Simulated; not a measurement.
# Sn4CoNi3Ir4, revPBE: a self-consistent calculation at fixed positions

Program: an electronic-structure code (development build), plane waves with its own PAW datasets. The cell is a crystal's, with a point defect. It was generated, and needn't be a real material.

## Input

Lengths are in Å, energies in eV and positions fractional. Keys for the starting density, mixing and convergence are left out.

```yaml
crystal:
  lattice:
    - [6.31549, 3.736949, -0.116308]
    - [-2.07139, 3.678452, -0.097802]
    - [-0.011696, -0.149508, 5.342423]
  atoms:
    - { symbol: Sn, position: [0.175645, 0.447036, 0.223364] }
    - { symbol: Sn, position: [0.691248, 0.038527, 0.27428] }
    - { symbol: Sn, position: [0.305388, 0.955194, 0.742672] }
    - { symbol: Sn, position: [0.82681, 0.505538, 0.731989] }
    - { symbol: Co, position: [0.190785, 0.4215, 0.702495] }
    - { symbol: Ni, position: [0.689432, 0.023646, 0.720384] }
    - { symbol: Ni, position: [0.363455, 0.984229, 0.234166] }
    - { symbol: Ni, position: [0.871456, 0.519263, 0.276514] }
    - { symbol: Ir, position: [0.000451, 0.982059, 0.960313] }
    - { symbol: Ir, position: [0.498053, 0.468903, 0.063113] }
    - { symbol: Ir, position: [0.997317, 0.020129, 0.497089] }
    - { symbol: Ir, position: [0.519403, 0.4993, 0.488291] }
kpoints:
  mp_grid: { grid: [3, 4, 4], shift: [0.0, 0.0, 0.0] }
magnetization:
  spin_polarized: false
scf:
  occupations: { method: tetrahedron }
  lower_state_search: "off"
hamiltonian:
  pseudopotentials: { kind: paw }
  xc: revpbe
basis:
  ecutwfc: 420
```

## Result

- Free energy: -94554.0197 eV per cell, -7879.5016 eV per atom (its zero depends on the PAW datasets)
- Valence electrons: 195
- k-points at the start of the run: 26
- Spin: not polarised

Electrons near each atom are the smooth valence density's integral over a sphere (radii in Å: Sn 1.40, Co 1.39, Ni 1.38, Ir 1.40). The spheres may overlap, only waves up to 11 Å⁻¹ are summed, and the values aren't ionic charges.

| Atom | Electrons |
|---|---|
| Sn 1 | 12.80 |
| Sn 2 | 12.92 |
| Sn 3 | 12.88 |
| Sn 4 | 12.84 |
| Co 5 | 17.41 |
| Ni 6 | 18.24 |
| Ni 7 | 18.18 |
| Ni 8 | 18.28 |
| Ir 9 | 16.30 |
| Ir 10 | 16.42 |
| Ir 11 | 16.53 |
| Ir 12 | 16.48 |

Long-wave Fourier components of the smooth valence density, as its integral over the cell times exp(-iG·r), in electrons:

| h k l | d, Å | Re | Im |
|---|---|---|---|
| 1 0 0 | 7.334 | 2.93 | 2.02 |
| 0 0 1 | 5.336 | -11.8 | -4.70 |
| 1 0 -1 | 4.380 | -1.12 | -15.6 |
| 1 0 1 | 4.253 | -2.58 | 0.79 |
| 0 1 0 | 4.217 | 2.55 | -11.2 |
| 1 1 0 | 3.688 | -0.57 | 1.27 |
| 2 0 0 | 3.667 | -2.28 | 7.55 |
| 1 -1 0 | 3.624 | 4.67 | 2.10 |
| 0 1 -1 | 3.385 | 0.91 | -7.08 |
| 0 1 1 | 3.237 | 5.60 | 11.7 |
| 1 1 -1 | 3.116 | 14.1 | -4.34 |
| 2 0 -1 | 3.067 | -15.8 | 23.2 |
| 1 -1 1 | 3.032 | -14.5 | 1.26 |
| 2 0 1 | 2.979 | 25.2 | -14.2 |

This state isn't known to be the ground state.
